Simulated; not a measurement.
# PdAuSmSi2, PBE: a self-consistent calculation at fixed positions

Program: an electronic-structure code (development build), plane waves with its own PAW datasets. The cell is a crystal's, with a point defect. It was generated, and needn't be a real material.

## Input

Lengths are in Å, energies in eV and positions fractional. Keys for the starting density, mixing and convergence are left out.

```yaml
crystal:
  lattice:
    - [-0.000328, 4.220899, 0.014809]
    - [4.309778, -0.000328, 0.031215]
    - [2.117762, 2.092749, -5.018897]
  atoms:
    - { symbol: Pd, position: [0.737731, 0.253805, 0.512564] }
    - { symbol: Au, position: [0.266396, 0.801992, 0.488299] }
    - { symbol: Sm, position: [0.011029, 0.991078, 0.011671] }
    - { symbol: Si, position: [0.37766, 0.349737, 0.260281] }
    - { symbol: Si, position: [0.601616, 0.636924, 0.751179] }
kpoints:
  mp_grid: { grid: [5, 5, 4], shift: [0.0, 0.0, 0.5] }
magnetization:
  spin_polarized: false
scf:
  occupations: { method: fermi_dirac }
  lower_state_search: "off"
hamiltonian:
  pseudopotentials: { kind: paw }
  xc: pbe
basis:
  ecutwfc: 420
```

## Result

- Free energy: -29636.9207 eV per cell, -5927.3841 eV per atom (its zero depends on the PAW datasets)
- Energy extrapolated to zero smearing: -29636.5032 eV per cell
- Valence electrons: 61
- k-points at the start of the run: 50
- Spin: not polarised

Electrons near each atom are the smooth valence density's integral over a sphere (radii in Å: Pd 1.40, Au 1.40, Sm 1.40, Si 1.40). The spheres may overlap, only waves up to 11 Å⁻¹ are summed, and the values aren't ionic charges.

| Atom | Electrons |
|---|---|
| Pd 1 | 17.54 |
| Au 2 | 18.22 |
| Sm 3 | 13.66 |
| Si 4 | 3.79 |
| Si 5 | 3.59 |

Long-wave Fourier components of the smooth valence density, as its integral over the cell times exp(-iG·r), in electrons:

| h k l | d, Å | Re | Im |
|---|---|---|---|
| 0 0 1 | 5.041 | -18.7 | -0.87 |
| 0 1 0 | 3.984 | 12.7 | 0.07 |
| 0 1 1 | 3.942 | 5.72 | -0.12 |
| 1 0 0 | 3.903 | 5.29 | -1.20 |
| 1 0 1 | 3.884 | 8.63 | -1.34 |
| 1 -1 0 | 3.016 | -12.4 | -4.86 |
| 1 1 1 | 3.015 | -11.9 | 3.84 |
| 0 1 -1 | 2.669 | 4.05 | 1.99 |
| 1 0 -1 | 2.638 | 11.9 | -0.01 |
| 0 1 2 | 2.632 | 8.30 | -0.80 |
| 1 0 2 | 2.620 | 9.62 | -1.53 |
| 1 1 0 | 2.605 | 26.8 | -3.82 |
| 1 -1 1 | 2.594 | 26.8 | 1.76 |
| 1 -1 -1 | 2.582 | 27.5 | 2.98 |

This state isn't known to be the ground state.
